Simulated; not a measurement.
# BiS2, a composed functional: a self-consistent calculation at fixed positions

Program: an electronic-structure code (development build), plane waves with its own PAW datasets. The cell is a crystal's, with a point defect. It was generated, and needn't be a real material.

## Input

Lengths are in Å, energies in eV and positions fractional. Keys for the starting density, mixing and convergence are left out.

```yaml
crystal:
  lattice:
    - [2.032772, 3.56858, 0.074914]
    - [-1.998048, 3.548532, 0.034942]
    - [0.059712, -2.259255, 7.440188]
  atoms:
    - { symbol: Bi, position: [0.962029, 0.985479, 0.971323] }
    - { symbol: S, position: [0.729034, 0.757972, 0.188415] }
    - { symbol: S, position: [0.25345, 0.268682, 0.771323] }
kpoints:
  mp_grid: { grid: [5, 5, 3], shift: [0.0, 0.5, 0.5] }
magnetization:
  spin_polarized: false
scf:
  occupations: { method: fermi_dirac, width: 0.0216 }
  lower_state_search: "off"
hamiltonian:
  pseudopotentials: { kind: paw }
  xc: { exchange: rpw86, correlation: lda }
basis:
  ecutwfc: 420
```

## Result

- Free energy: -14446.9610 eV per cell, -4815.6537 eV per atom (its zero depends on the PAW datasets)
- Energy extrapolated to zero smearing: -14446.9572 eV per cell
- Valence electrons: 27
- k-points at the start of the run: 38
- Spin: not polarised

Electrons near each atom are the smooth valence density's integral over a sphere (radii in Å: Bi 1.40, S 1.32). The spheres may overlap, only waves up to 11 Å⁻¹ are summed, and the values aren't ionic charges.

| Atom | Electrons |
|---|---|
| Bi 1 | 12.64 |
| S 2 | 5.15 |
| S 3 | 5.19 |

Long-wave Fourier components of the smooth valence density, as its integral over the cell times exp(-iG·r), in electrons:

| h k l | d, Å | Re | Im |
|---|---|---|---|
| 0 0 1 | 7.473 | 15.5 | 2.65 |
| 0 0 2 | 3.737 | 3.07 | 1.83 |
| 1 1 -1 | 3.497 | 7.92 | 1.45 |
| 1 0 0 | 3.495 | 8.25 | 2.06 |
| 0 1 0 | 3.450 | 8.65 | 0.79 |
| 1 1 0 | 3.421 | 1.96 | 3.06 |
| 0 1 -1 | 3.336 | 2.71 | 0.50 |
| 1 0 -1 | 3.329 | 2.57 | 0.95 |
| 1 0 1 | 3.025 | 12.2 | 4.11 |
| 1 1 -2 | 2.963 | 12.3 | -1.60 |
| 0 1 1 | 2.962 | 12.4 | 2.27 |
| 1 1 1 | 2.829 | 4.62 | 3.39 |
| 0 1 -2 | 2.758 | 4.82 | -1.17 |
| 1 0 -2 | 2.727 | 5.05 | -0.46 |

This state isn't known to be the ground state.
